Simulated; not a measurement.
# Bi2As2O8, r2SCAN: a self-consistent calculation at fixed positions

Program: an electronic-structure code (development build), plane waves with its own PAW datasets. The cell is disordered. It was generated, and needn't be a real material.

## Input

Lengths are in Å, energies in eV and positions fractional. Keys for the starting density, mixing and convergence are left out.

```yaml
crystal:
  lattice:
    - [5.953039, -0.404431, 0.739345]
    - [0.620049, 4.702519, 0.793184]
    - [-0.218255, -0.920998, 5.398227]
  atoms:
    - { symbol: Bi, position: [0.154675, 0.828659, 0.605006] }
    - { symbol: Bi, position: [0.50697, 0.623074, 0.189233] }
    - { symbol: As, position: [0.252204, 0.308596, 0.870212] }
    - { symbol: As, position: [0.558759, 0.133281, 0.502549] }
    - { symbol: O, position: [0.866103, 0.898054, 0.298798] }
    - { symbol: O, position: [0.558283, 0.114668, 0.061889] }
    - { symbol: O, position: [0.02766, 0.60325, 0.120327] }
    - { symbol: O, position: [0.831609, 0.314596, 0.993251] }
    - { symbol: O, position: [0.522403, 0.588486, 0.705625] }
    - { symbol: O, position: [0.938323, 0.283461, 0.307214] }
    - { symbol: O, position: [0.891446, 0.273345, 0.651458] }
    - { symbol: O, position: [0.807916, 0.655234, 0.803623] }
kpoints:
  mp_grid: { grid: [3, 4, 4], shift: [0.0, 0.0, 0.0] }
magnetization:
  spin_polarized: false
scf:
  occupations: { method: gaussian, width: 0.0174 }
  lower_state_search: "off"
hamiltonian:
  pseudopotentials: { kind: paw }
  xc: r2scan
basis:
  ecutwfc: 500
```

## Result

- Free energy: -39068.2880 eV per cell, -3255.6907 eV per atom (its zero depends on the PAW datasets)
- Energy extrapolated to zero smearing: -39068.2875 eV per cell
- Valence electrons: 108
- k-points at the start of the run: 26
- Spin: not polarised

Electrons near each atom are the smooth valence density's integral over a sphere (radii in Å: Bi 1.40, As 1.40, O 0.95). The spheres may overlap, only waves up to 11 Å⁻¹ are summed, and the values aren't ionic charges.

| Atom | Electrons |
|---|---|
| Bi 1 | 12.67 |
| Bi 2 | 12.56 |
| As 3 | 13.84 |
| As 4 | 13.72 |
| O 5 | 5.40 |
| O 6 | 5.45 |
| O 7 | 5.36 |
| O 8 | 5.33 |
| O 9 | 5.45 |
| O 10 | 5.30 |
| O 11 | 5.39 |
| O 12 | 5.35 |

Long-wave Fourier components of the smooth valence density, as its integral over the cell times exp(-iG·r), in electrons:

| h k l | d, Å | Re | Im |
|---|---|---|---|
| 1 0 0 | 5.966 | -5.23 | 3.52 |
| 0 0 1 | 5.456 | -0.98 | 4.91 |
| 0 1 0 | 4.792 | -6.13 | -8.32 |
| 1 0 1 | 4.229 | 12.9 | 1.52 |
| 1 1 0 | 3.898 | 1.85 | 4.54 |
| 1 0 -1 | 3.850 | -9.81 | -5.55 |
| 0 1 -1 | 3.627 | -23.0 | -1.45 |
| 1 -1 0 | 3.593 | -4.62 | -0.44 |
| 0 1 1 | 3.575 | -11.7 | -6.56 |
| 1 1 1 | 3.248 | -11.2 | -8.69 |
| 1 1 -1 | 3.100 | -14.7 | 0.06 |
| 1 -1 1 | 3.099 | 19.2 | 12.2 |
| 2 0 0 | 2.983 | 11.8 | -1.76 |
| 1 -1 -1 | 2.912 | 2.50 | 1.96 |

This state isn't known to be the ground state.
